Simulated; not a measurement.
# Ag4Sn4, r2SCAN0: a self-consistent calculation at fixed positions

Program: an electronic-structure code (development build), plane waves with its own PAW datasets. The cell is a known structure type with other elements put in, at an estimated volume. It was generated, and needn't be a real material.

## Input

Lengths are in Å, energies in eV and positions fractional. Keys for the starting density, mixing and convergence are left out.

```yaml
crystal:
  lattice:
    - [5.441489, 0.0, 0.0]
    - [0.0, 5.441489, 0.0]
    - [0.0, 0.0, 5.441489]
  atoms:
    - { symbol: Ag, position: [0.1, 0.1, 0.1] }
    - { symbol: Ag, position: [0.4, 0.9, 0.6] }
    - { symbol: Ag, position: [0.6, 0.4, 0.9] }
    - { symbol: Ag, position: [0.9, 0.6, 0.4] }
    - { symbol: Sn, position: [0.4, 0.4, 0.4] }
    - { symbol: Sn, position: [0.1, 0.6, 0.9] }
    - { symbol: Sn, position: [0.9, 0.1, 0.6] }
    - { symbol: Sn, position: [0.6, 0.9, 0.1] }
kpoints:
  mp_grid: { grid: [2, 2, 2], shift: [0, 0, 0] }
magnetization:
  spin_polarized: false
scf:
  occupations: { method: fermi_dirac, width: 0.0637 }
hamiltonian:
  pseudopotentials: { kind: paw }
  xc: r2scan0
basis:
  ecutwfc: 500
```

## Result

The hybrid ran on the mesh above. Its free energy and density were then corrected to a 4×4×4 mesh, by adding the change that an r2SCAN run showed between the two meshes.

- Free energy: -54565.8289 eV per cell, -6820.7286 eV per atom (its zero depends on the PAW datasets)
- Valence electrons: 132
- k-points at the start of the run: 4
- Spin: not polarised

Electrons near each atom are the smooth valence density's integral over a sphere (radii in Å: Ag 1.40, Sn 1.40). The spheres may overlap, only waves up to 11 Å⁻¹ are summed, and the values aren't ionic charges.

| Atom | Electrons |
|---|---|
| Ag 1 | 18.15 |
| Ag 2 | 18.15 |
| Ag 3 | 18.15 |
| Ag 4 | 18.15 |
| Sn 5 | 12.27 |
| Sn 6 | 12.27 |
| Sn 7 | 12.27 |
| Sn 8 | 12.27 |

Long-wave Fourier components of the smooth valence density, as its integral over the cell times exp(-iG·r), in electrons:

| h k l | d, Å | Re | Im |
|---|---|---|---|
| 0 1 1 | 3.848 | 0.00 | -9.30 |
| 0 1 -1 | 3.848 | 0.00 | -9.30 |
| 1 0 1 | 3.848 | 0.00 | -9.30 |
| 1 0 -1 | 3.848 | 0.00 | 9.30 |
| 1 1 0 | 3.848 | 0.00 | -9.30 |
| 1 -1 0 | 3.848 | 0.00 | -9.30 |
| 1 1 1 | 3.142 | 9.79 | 17.5 |
| 1 1 -1 | 3.142 | 9.79 | -17.5 |
| 1 -1 1 | 3.142 | 9.79 | -17.5 |
| 1 -1 -1 | 3.142 | 9.79 | 17.5 |
| 0 0 2 | 2.721 | 23.7 | 0.00 |
| 0 2 0 | 2.721 | 23.7 | 0.00 |
| 2 0 0 | 2.721 | 23.7 | 0.00 |
| 0 1 2 | 2.433 | 0.00 | -52.9 |

This state isn't known to be the ground state.
